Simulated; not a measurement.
# PbMo, r2SCAN: a self-consistent calculation at fixed positions

Program: an electronic-structure code (development build), plane waves with its own PAW datasets. The cell is a known structure type with other elements put in, at an estimated volume. It was generated, and needn't be a real material.

## Input

Lengths are in Å, energies in eV and positions fractional. Keys for the starting density, mixing and convergence are left out.

```yaml
crystal:
  lattice:
    - [3.204877, 0.0, 0.0]
    - [0.0, 3.204877, 0.0]
    - [0.0, 0.0, 4.304057]
  atoms:
    - { symbol: Pb, position: [0.0, 0.0, 0.0] }
    - { symbol: Mo, position: [0.5, 0.5, 0.5] }
kpoints:
  mp_grid: { grid: [6, 6, 4], shift: [0.5, 0.5, 0.5] }
magnetization:
  spin_polarized: false
scf:
  occupations: { method: fermi_dirac }
  lower_state_search: "off"
hamiltonian:
  pseudopotentials: { kind: paw }
  xc: r2scan
basis:
  ecutwfc: 500
```

## Result

- Free energy: -16886.1565 eV per cell, -8443.0783 eV per atom (its zero depends on the PAW datasets)
- Energy extrapolated to zero smearing: -16886.1069 eV per cell
- Valence electrons: 28
- k-points at the start of the run: 12
- Spin: not polarised

Electrons near each atom are the smooth valence density's integral over a sphere (radii in Å: Pb 1.40, Mo 1.40). The spheres may overlap, only waves up to 11 Å⁻¹ are summed, and the values aren't ionic charges.

| Atom | Electrons |
|---|---|
| Pb 1 | 12.13 |
| Mo 2 | 12.33 |

Long-wave Fourier components of the smooth valence density, as its integral over the cell times exp(-iG·r), in electrons:

| h k l | d, Å | Re | Im |
|---|---|---|---|
| 0 0 1 | 4.304 | -0.25 | 0.00 |
| 0 1 0 | 3.205 | -0.19 | 0.00 |
| 1 0 0 | 3.205 | -0.19 | 0.00 |
| 0 1 1 | 2.571 | 12.6 | 0.00 |
| 0 1 -1 | 2.571 | 12.6 | 0.00 |
| 1 0 1 | 2.571 | 12.6 | 0.00 |
| 1 0 -1 | 2.571 | 12.6 | 0.00 |
| 1 1 0 | 2.266 | 10.6 | 0.00 |
| 1 -1 0 | 2.266 | 10.6 | 0.00 |
| 0 0 2 | 2.152 | 9.75 | 0.00 |
| 1 1 1 | 2.005 | -0.06 | 0.00 |
| 1 1 -1 | 2.005 | -0.06 | 0.00 |
| 1 -1 1 | 2.005 | -0.06 | 0.00 |
| 1 -1 -1 | 2.005 | -0.06 | 0.00 |

This state isn't known to be the ground state.
